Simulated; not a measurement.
# Er4Ni4Sb4As, PBE: a self-consistent calculation at fixed positions

Program: an electronic-structure code (development build), plane waves with its own PAW datasets. The cell is a crystal's, with a point defect. It was generated, and needn't be a real material.

## Input

Lengths are in Å, energies in eV and positions fractional. Keys for the starting density, mixing and convergence are left out.

```yaml
crystal:
  lattice:
    - [-6.490676, 0.129288, -0.013293]
    - [0.013293, -0.180909, 6.329501]
    - [3.122697, 6.011918, 2.990487]
  atoms:
    - { symbol: Er, position: [0.753834, 0.222925, 0.494508] }
    - { symbol: Er, position: [0.230548, 0.759613, 0.485873] }
    - { symbol: Er, position: [0.005747, 0.509882, 0.002014] }
    - { symbol: Er, position: [0.495554, 0.00679, 0.994158] }
    - { symbol: Ni, position: [0.879526, 0.12979, 0.255103] }
    - { symbol: Ni, position: [0.366725, 0.594791, 0.259364] }
    - { symbol: Ni, position: [0.622868, 0.882425, 0.733572] }
    - { symbol: Ni, position: [0.14385, 0.402551, 0.74326] }
    - { symbol: Sb, position: [0.037927, 0.004993, 0.011885] }
    - { symbol: Sb, position: [0.517296, 0.485455, 0.006956] }
    - { symbol: Sb, position: [0.749824, 0.733327, 0.495456] }
    - { symbol: Sb, position: [0.288809, 0.237876, 0.504067] }
    - { symbol: As, position: [0.349459, 0.145346, 0.287096] }
kpoints:
  mp_grid: { grid: [3, 3, 3], shift: [0.5, 0.0, 0.5] }
magnetization:
  spin_polarized: false
scf:
  occupations: { method: fermi_dirac }
  lower_state_search: "off"
hamiltonian:
  pseudopotentials: { kind: paw }
  xc: pbe
basis:
  ecutwfc: 420
```

## Result

- Free energy: -102499.9638 eV per cell, -7884.6126 eV per atom (its zero depends on the PAW datasets)
- Energy extrapolated to zero smearing: -102498.8607 eV per cell
- Valence electrons: 235
- k-points at the start of the run: 14
- Spin: not polarised

Electrons near each atom are the smooth valence density's integral over a sphere (radii in Å: Er 1.40, Ni 1.38, Sb 1.40, As 1.40). The spheres may overlap, only waves up to 11 Å⁻¹ are summed, and the values aren't ionic charges.

| Atom | Electrons |
|---|---|
| Er 1 | 20.32 |
| Er 2 | 20.32 |
| Er 3 | 20.25 |
| Er 4 | 20.14 |
| Ni 5 | 17.79 |
| Ni 6 | 17.85 |
| Ni 7 | 17.77 |
| Ni 8 | 17.72 |
| Sb 9 | 13.27 |
| Sb 10 | 13.26 |
| Sb 11 | 13.25 |
| Sb 12 | 13.77 |
| As 13 | 14.97 |

Long-wave Fourier components of the smooth valence density, as its integral over the cell times exp(-iG·r), in electrons:

| h k l | d, Å | Re | Im |
|---|---|---|---|
| 0 0 1 | 6.156 | -7.03 | -16.6 |
| 1 0 0 | 5.838 | -9.00 | -15.4 |
| 0 1 0 | 5.760 | 8.52 | -12.5 |
| 1 0 -1 | 5.645 | 13.1 | -4.61 |
| 0 1 1 | 5.496 | -18.8 | -6.29 |
| 1 -1 -1 | 4.532 | 10.6 | 4.24 |
| 1 1 0 | 4.522 | -12.4 | 10.7 |
| 1 -1 0 | 3.778 | -21.1 | 38.8 |
| 1 1 -1 | 3.667 | -18.4 | 45.4 |
| 1 1 1 | 3.622 | -23.4 | -56.0 |
| 0 1 -1 | 3.537 | 5.81 | 5.54 |
| 1 -1 -2 | 3.534 | -33.3 | -53.0 |
| 1 0 1 | 3.534 | -6.32 | 1.73 |
| 1 0 -2 | 3.406 | -0.44 | 12.1 |

This state isn't known to be the ground state.
